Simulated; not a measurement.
# Fe4C4O12, PBE +U: a self-consistent calculation at fixed positions

Program: an electronic-structure code (development build), plane waves with its own PAW datasets. The cell matches entry 9015604 of the Crystallography Open Database, at 0.964 times its volume per atom.

## Input

Lengths are in Å, energies in eV and positions fractional. Keys for the starting density, mixing and convergence are left out.

```yaml
crystal:
  lattice:
    - [2.23364184, -1.28959605, 8.82329516]
    - [-2.23364184, 1.28959605, 4.41164758]
    - [2.23364184, 3.86878816, 0.0]
  atoms:
    - { symbol: Fe, position: [0.0, 0.0, 0.0], spin: 4.0 }
    - { symbol: Fe, position: [0.5, 0.0, 0.5], spin: -4.0 }
    - { symbol: Fe, position: [0.0, 0.5, 0.5], spin: 4.0 }
    - { symbol: Fe, position: [0.5, 0.5, 0.0], spin: -4.0 }
    - { symbol: C, position: [0.25, 0.25, 0.0], spin: 0.0 }
    - { symbol: C, position: [0.75, 0.25, 0.5], spin: 0.0 }
    - { symbol: C, position: [0.25, 0.75, 0.5], spin: 0.0 }
    - { symbol: C, position: [0.75, 0.75, 0.0], spin: 0.0 }
    - { symbol: O, position: [0.39, 0.97, 0.14], spin: 0.0 }
    - { symbol: O, position: [0.89, 0.97, 0.64], spin: 0.0 }
    - { symbol: O, position: [0.11, 0.53, 0.14], spin: 0.0 }
    - { symbol: O, position: [0.61, 0.53, 0.64], spin: 0.0 }
    - { symbol: O, position: [0.25, 0.25, 0.72], spin: 0.0 }
    - { symbol: O, position: [0.75, 0.25, 0.22], spin: 0.0 }
    - { symbol: O, position: [0.11, 0.03, 0.36], spin: 0.0 }
    - { symbol: O, position: [0.61, 0.03, 0.86], spin: 0.0 }
    - { symbol: O, position: [0.39, 0.47, 0.36], spin: 0.0 }
    - { symbol: O, position: [0.89, 0.47, 0.86], spin: 0.0 }
    - { symbol: O, position: [0.25, 0.75, 0.78], spin: 0.0 }
    - { symbol: O, position: [0.75, 0.75, 0.28], spin: 0.0 }
kpoints:
  mp_grid: { grid: [3, 5, 4], shift: [0.5, 0.0, 0.0] }
magnetization:
  spin_polarized: true
scf:
  occupations: { method: cold, width: 0.021 }
hamiltonian:
  pseudopotentials: { kind: paw }
  xc: pbe
  hubbard:
    projectors: all-electron-ortho-atomic
    sites: [{ species: Fe, l: d, u_eff: 1.93 }]
basis:
  ecutwfc: 420
```

## Result

- Free energy: -25720.9134 eV per cell, -1286.0457 eV per atom (its zero depends on the PAW datasets)
- Energy extrapolated to zero smearing: -25720.9134 eV per cell
- Valence electrons: 152
- k-points at the start of the run: 31 (the crystal's symmetry wasn't imposed)
- Spin: collinear, with every site's spin moment under 0.01 μB

Electrons near each atom are the smooth valence density's integral over a sphere (radii in Å: Fe 1.40, C 1.06, O 0.95). The spheres may overlap, only waves up to 11 Å⁻¹ are summed, and the values aren't ionic charges.

| Atom | Electrons |
|---|---|
| Fe 1 | 16.58 |
| Fe 2 | 16.58 |
| Fe 3 | 16.58 |
| Fe 4 | 16.58 |
| C 5 | 6.43 |
| C 6 | 6.43 |
| C 7 | 6.43 |
| C 8 | 6.43 |
| O 9 | 6.10 |
| O 10 | 6.10 |
| O 11 | 6.10 |
| O 12 | 6.10 |
| O 13 | 6.10 |
| O 14 | 6.10 |
| O 15 | 6.10 |
| O 16 | 6.10 |
| O 17 | 6.10 |
| O 18 | 6.10 |
| O 19 | 6.10 |
| O 20 | 6.10 |

Long-wave Fourier components of the smooth valence density, as its integral over the cell times exp(-iG·r), in electrons:

| h k l | d, Å | Re | Im |
|---|---|---|---|
| 1 1 1 | 3.340 | 27.4 | 0.00 |
| 1 1 -1 | 3.340 | 27.4 | 0.00 |
| 2 0 0 | 3.340 | 27.4 | 0.00 |
| 3 1 -1 | 2.514 | 57.2 | 0.00 |
| 3 1 1 | 2.514 | 57.2 | 0.00 |
| 2 2 0 | 2.514 | 57.2 | 0.00 |
| 0 0 2 | 2.234 | 24.6 | 0.00 |
| 1 -1 -1 | 2.234 | 24.6 | 0.00 |
| 1 -1 1 | 2.234 | 24.6 | 0.00 |
| 4 2 0 | 2.206 | -9.58 | 0.00 |
| 2 1 2 | 1.993 | 28.2 | 0.00 |
| 2 1 -2 | 1.993 | -28.2 | 0.00 |
| 1 2 1 | 1.993 | -28.2 | 0.00 |
| 3 0 -1 | 1.993 | 28.2 | 0.00 |

This state isn't known to be the ground state.
